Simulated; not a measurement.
# LiSe2Na, a composed functional: a self-consistent calculation at fixed positions

Program: an electronic-structure code (development build), plane waves with its own PAW datasets. The cell is a known structure type with other elements put in, then strained and with its atoms displaced. It was generated, and needn't be a real material.

## Input

Lengths are in Å, energies in eV and positions fractional. Keys for the starting density, mixing and convergence are left out.

```yaml
crystal:
  lattice:
    - [1.954037, 3.498841, -0.024031]
    - [-1.91317, 3.475246, -0.049]
    - [0.02813, -2.395198, 6.61483]
  atoms:
    - { symbol: Li, position: [0.008312, 0.015314, 0.973309] }
    - { symbol: Se, position: [0.306925, 0.279604, 0.765423] }
    - { symbol: Se, position: [0.82243, 0.743549, 0.224391] }
    - { symbol: Na, position: [0.495289, 0.544532, 0.524625] }
kpoints:
  mp_grid: { grid: [5, 5, 3], shift: [0.5, 0.5, 0.0] }
magnetization:
  spin_polarized: false
scf:
  occupations: { method: gaussian, width: 0.0154 }
  lower_state_search: "off"
hamiltonian:
  pseudopotentials: { kind: paw }
  xc: { exchange: slater, correlation: pbe }
basis:
  ecutwfc: 420
```

## Result

- Free energy: -12345.4794 eV per cell, -3086.3698 eV per atom (its zero depends on the PAW datasets)
- Energy extrapolated to zero smearing: -12345.4791 eV per cell
- Valence electrons: 44
- k-points at the start of the run: 38
- Spin: not polarised

Electrons near each atom are the smooth valence density's integral over a sphere (radii in Å: Li 1.40, Se 1.40, Na 1.40). The spheres may overlap, only waves up to 11 Å⁻¹ are summed, and the values aren't ionic charges.

| Atom | Electrons |
|---|---|
| Li 1 | 2.72 |
| Se 2 | 14.79 |
| Se 3 | 14.65 |
| Na 4 | 8.42 |

Long-wave Fourier components of the smooth valence density, as its integral over the cell times exp(-iG·r), in electrons:

| h k l | d, Å | Re | Im |
|---|---|---|---|
| 0 0 1 | 6.589 | -1.83 | 1.85 |
| 1 1 -1 | 3.446 | -6.39 | 0.82 |
| 1 0 0 | 3.351 | -3.97 | -0.78 |
| 0 1 0 | 3.305 | -7.30 | 1.88 |
| 0 0 2 | 3.295 | -13.7 | -2.87 |
| 1 1 0 | 3.266 | -11.6 | 8.52 |
| 1 0 -1 | 3.213 | -11.6 | 10.3 |
| 0 1 -1 | 3.206 | -13.8 | 1.00 |
| 1 1 -2 | 2.878 | 25.7 | -11.1 |
| 1 0 1 | 2.802 | 27.2 | -8.09 |
| 0 1 1 | 2.753 | 27.3 | -3.37 |
| 0 1 -2 | 2.590 | -7.43 | -0.49 |
| 1 1 1 | 2.588 | -7.38 | 4.09 |
| 1 0 -2 | 2.576 | -9.48 | -0.04 |

This state isn't known to be the ground state.
